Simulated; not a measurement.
# C3H4, r2SCAN: a self-consistent calculation at fixed positions

Program: an electronic-structure code (development build), plane waves with its own PAW datasets. The cell is a crystal's, with a point defect. It was generated, and needn't be a real material.

## Input

Lengths are in Å, energies in eV and positions fractional. Keys for the starting density, mixing and convergence are left out.

```yaml
crystal:
  lattice:
    - [-6.025772, 0.062636, 0.166383]
    - [-0.044436, -3.094641, 2.782973]
    - [-0.105303, 2.933112, 2.608558]
  atoms:
    - { symbol: C, position: [0.056922, 0.08008, 0.925963] }
    - { symbol: C, position: [0.435162, 0.584556, 0.428345] }
    - { symbol: C, position: [0.565308, 0.420528, 0.575921] }
    - { symbol: H, position: [0.827568, 0.790264, 0.222593] }
    - { symbol: H, position: [0.167977, 0.212407, 0.784276] }
    - { symbol: H, position: [0.330088, 0.715765, 0.288864] }
    - { symbol: H, position: [0.672141, 0.279727, 0.714324] }
kpoints:
  mp_grid: { grid: [3, 4, 5], shift: [0.0, 0.5, 0.5] }
magnetization:
  spin_polarized: false
scf:
  occupations: { method: fermi_dirac }
  lower_state_search: "off"
hamiltonian:
  pseudopotentials: { kind: paw }
  xc: r2scan
basis:
  ecutwfc: 500
```

## Result

- Free energy: -806.8811 eV per cell, -115.2687 eV per atom (its zero depends on the PAW datasets)
- Energy extrapolated to zero smearing: -806.8006 eV per cell
- Valence electrons: 16
- k-points at the start of the run: 30
- Spin: not polarised

Electrons near each atom are the smooth valence density's integral over a sphere (radii in Å: C 1.06, H 0.66). The spheres may overlap, only waves up to 11 Å⁻¹ are summed, and the values aren't ionic charges.

| Atom | Electrons |
|---|---|
| C 1 | 3.35 |
| C 2 | 4.43 |
| C 3 | 4.39 |
| H 4 | 0.38 |
| H 5 | 0.91 |
| H 6 | 0.88 |
| H 7 | 0.84 |

Long-wave Fourier components of the smooth valence density, as its integral over the cell times exp(-iG·r), in electrons:

| h k l | d, Å | Re | Im |
|---|---|---|---|
| 1 0 0 | 6.018 | -3.11 | -1.13 |
| 0 1 0 | 4.135 | -2.61 | -1.32 |
| 0 0 1 | 3.896 | -2.72 | 1.31 |
| 1 1 0 | 3.453 | 7.22 | -1.98 |
| 1 -1 0 | 3.365 | 5.95 | 0.47 |
| 1 0 1 | 3.357 | 6.12 | 0.24 |
| 1 0 -1 | 3.191 | 6.80 | -1.66 |
| 0 1 -1 | 3.009 | 1.88 | -1.86 |
| 2 0 0 | 3.009 | 3.77 | -1.41 |
| 1 -1 1 | 2.717 | 1.55 | 1.18 |
| 0 1 1 | 2.689 | 8.05 | -0.21 |
| 1 1 -1 | 2.667 | -3.72 | -1.60 |
| 1 1 1 | 2.508 | -1.84 | -0.69 |
| 2 1 0 | 2.465 | -4.46 | -1.35 |

This state isn't known to be the ground state.
